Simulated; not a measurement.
# Cu2C4Rb2, r2SCAN: a self-consistent calculation at fixed positions

Program: an electronic-structure code (development build), plane waves with its own PAW datasets. The cell matches entry 1536170 of the Crystallography Open Database, at 0.975 times its volume per atom.

## Input

Lengths are in Å, energies in eV and positions fractional. Keys for the starting density, mixing and convergence are left out.

```yaml
crystal:
  lattice:
    - [4.88492671, 0.0, 0.0]
    - [0.0, 4.88492671, 0.0]
    - [0.0, 0.0, 8.21541883]
  atoms:
    - { symbol: Cu, position: [0.5, 0.5, 0.0] }
    - { symbol: Cu, position: [0.5, 0.5, 0.5] }
    - { symbol: C, position: [0.1219, 0.5, 0.5] }
    - { symbol: C, position: [0.5, 0.1219, 0.0] }
    - { symbol: C, position: [0.8781, 0.5, 0.5] }
    - { symbol: C, position: [0.5, 0.8781, 0.0] }
    - { symbol: Rb, position: [0.0, 0.0, 0.25] }
    - { symbol: Rb, position: [0.0, 0.0, 0.75] }
kpoints:
  mp_grid: { grid: [4, 4, 3], shift: [0.0, 0.0, 0.0] }
magnetization:
  spin_polarized: false
scf:
  occupations: { method: fermi_dirac }
  lower_state_search: "off"
hamiltonian:
  pseudopotentials: { kind: paw }
  xc: r2scan
basis:
  ecutwfc: 500
```

## Result

- Free energy: -20823.0059 eV per cell, -2602.8757 eV per atom (its zero depends on the PAW datasets)
- Energy extrapolated to zero smearing: -20823.0059 eV per cell
- Valence electrons: 72
- k-points at the start of the run: 12
- Spin: not polarised

Electrons near each atom are the smooth valence density's integral over a sphere (radii in Å: Cu 1.40, C 1.06, Rb 1.40). The spheres may overlap, only waves up to 11 Å⁻¹ are summed, and the values aren't ionic charges.

| Atom | Electrons |
|---|---|
| Cu 1 | 18.97 |
| Cu 2 | 18.97 |
| C 3 | 4.49 |
| C 4 | 4.49 |
| C 5 | 4.49 |
| C 6 | 4.49 |
| Rb 7 | 7.43 |
| Rb 8 | 7.43 |

Long-wave Fourier components of the smooth valence density, as its integral over the cell times exp(-iG·r), in electrons:

| h k l | d, Å | Re | Im |
|---|---|---|---|
| 0 1 0 | 4.885 | -23.1 | 0.00 |
| 1 0 0 | 4.885 | -23.1 | 0.00 |
| 0 1 1 | 4.199 | 10.8 | 0.00 |
| 0 1 -1 | 4.199 | 10.8 | 0.00 |
| 1 0 1 | 4.199 | -10.8 | 0.00 |
| 1 0 -1 | 4.199 | -10.8 | 0.00 |
| 0 0 2 | 4.108 | 33.5 | 0.00 |
| 1 1 0 | 3.454 | 32.8 | 0.00 |
| 1 -1 0 | 3.454 | 32.8 | 0.00 |
| 0 1 2 | 3.144 | -40.0 | 0.00 |
| 0 1 -2 | 3.144 | -40.0 | 0.00 |
| 1 0 2 | 3.144 | -40.0 | 0.00 |
| 1 0 -2 | 3.144 | -40.0 | 0.00 |
| 1 1 2 | 2.644 | 14.6 | 0.00 |

This state isn't known to be the ground state.
